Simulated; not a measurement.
# Sb2Pb2Se6, r2SCAN: a self-consistent calculation at fixed positions

Program: an electronic-structure code (development build), plane waves with its own PAW datasets. The cell is a known structure type with other elements put in, at an estimated volume. It was generated, and needn't be a real material.

## Input

Lengths are in Å, energies in eV and positions fractional. Keys for the starting density, mixing and convergence are left out.

```yaml
crystal:
  lattice:
    - [6.766732, 0.0, 0.0]
    - [-3.383366, 5.860163, 0.0]
    - [-3.383366, 1.953388, 7.128561]
  atoms:
    - { symbol: Sb, position: [0.5569, 0.4431, 0.6707] }
    - { symbol: Pb, position: [0.8313, 0.1687, 0.4939] }
    - { symbol: Pb, position: [0.1658, 0.8342, 0.4974] }
    - { symbol: Se, position: [0.5697, 0.0582, 0.7438] }
    - { symbol: Se, position: [0.9418, 0.7677, 0.7438] }
    - { symbol: Se, position: [0.2323, 0.4303, 0.7438] }
    - { symbol: Sb, position: [0.4437, 0.5563, 0.3311] }
    - { symbol: Se, position: [0.4115, 0.917, 0.24] }
    - { symbol: Se, position: [0.083, 0.2545, 0.24] }
    - { symbol: Se, position: [0.7455, 0.5885, 0.24] }
kpoints:
  mp_grid: { grid: [3, 3, 3], shift: [0.0, 0.0, 0.5] }
magnetization:
  spin_polarized: false
scf:
  occupations: { method: fermi_dirac }
  lower_state_search: "off"
hamiltonian:
  pseudopotentials: { kind: paw }
  xc: r2scan
basis:
  ecutwfc: 500
```

## Result

- Free energy: -69708.4076 eV per cell, -6970.8408 eV per atom (its zero depends on the PAW datasets)
- Energy extrapolated to zero smearing: -69708.3910 eV per cell
- Valence electrons: 154
- k-points at the start of the run: 6
- Spin: not polarised

Electrons near each atom are the smooth valence density's integral over a sphere (radii in Å: Sb 1.40, Pb 1.40, Se 1.40). The spheres may overlap, only waves up to 11 Å⁻¹ are summed, and the values aren't ionic charges.

| Atom | Electrons |
|---|---|
| Sb 1 | 13.45 |
| Pb 2 | 11.98 |
| Pb 3 | 12.06 |
| Se 4 | 15.10 |
| Se 5 | 15.10 |
| Se 6 | 15.10 |
| Sb 7 | 13.66 |
| Se 8 | 15.16 |
| Se 9 | 15.16 |
| Se 10 | 15.16 |

Long-wave Fourier components of the smooth valence density, as its integral over the cell times exp(-iG·r), in electrons:

| h k l | d, Å | Re | Im |
|---|---|---|---|
| 0 0 1 | 7.129 | -36.0 | -0.60 |
| 0 1 0 | 5.652 | -10.2 | 3.25 |
| 1 0 0 | 5.652 | -10.2 | -3.25 |
| 1 -1 -1 | 5.652 | -10.2 | 3.25 |
| 0 1 1 | 5.139 | 4.54 | 1.72 |
| 1 0 -1 | 5.139 | 4.54 | -1.72 |
| 1 -1 0 | 5.139 | 4.54 | 1.72 |
| 0 1 -1 | 3.950 | -3.70 | -1.62 |
| 1 0 1 | 3.950 | -3.70 | 1.62 |
| 1 -1 -2 | 3.950 | -3.70 | -1.62 |
| 0 0 2 | 3.564 | -64.7 | -6.21 |
| 0 1 2 | 3.455 | 11.5 | -2.52 |
| 1 0 -2 | 3.455 | 11.5 | 2.52 |
| 1 -1 1 | 3.455 | 11.5 | -2.52 |

This state isn't known to be the ground state.
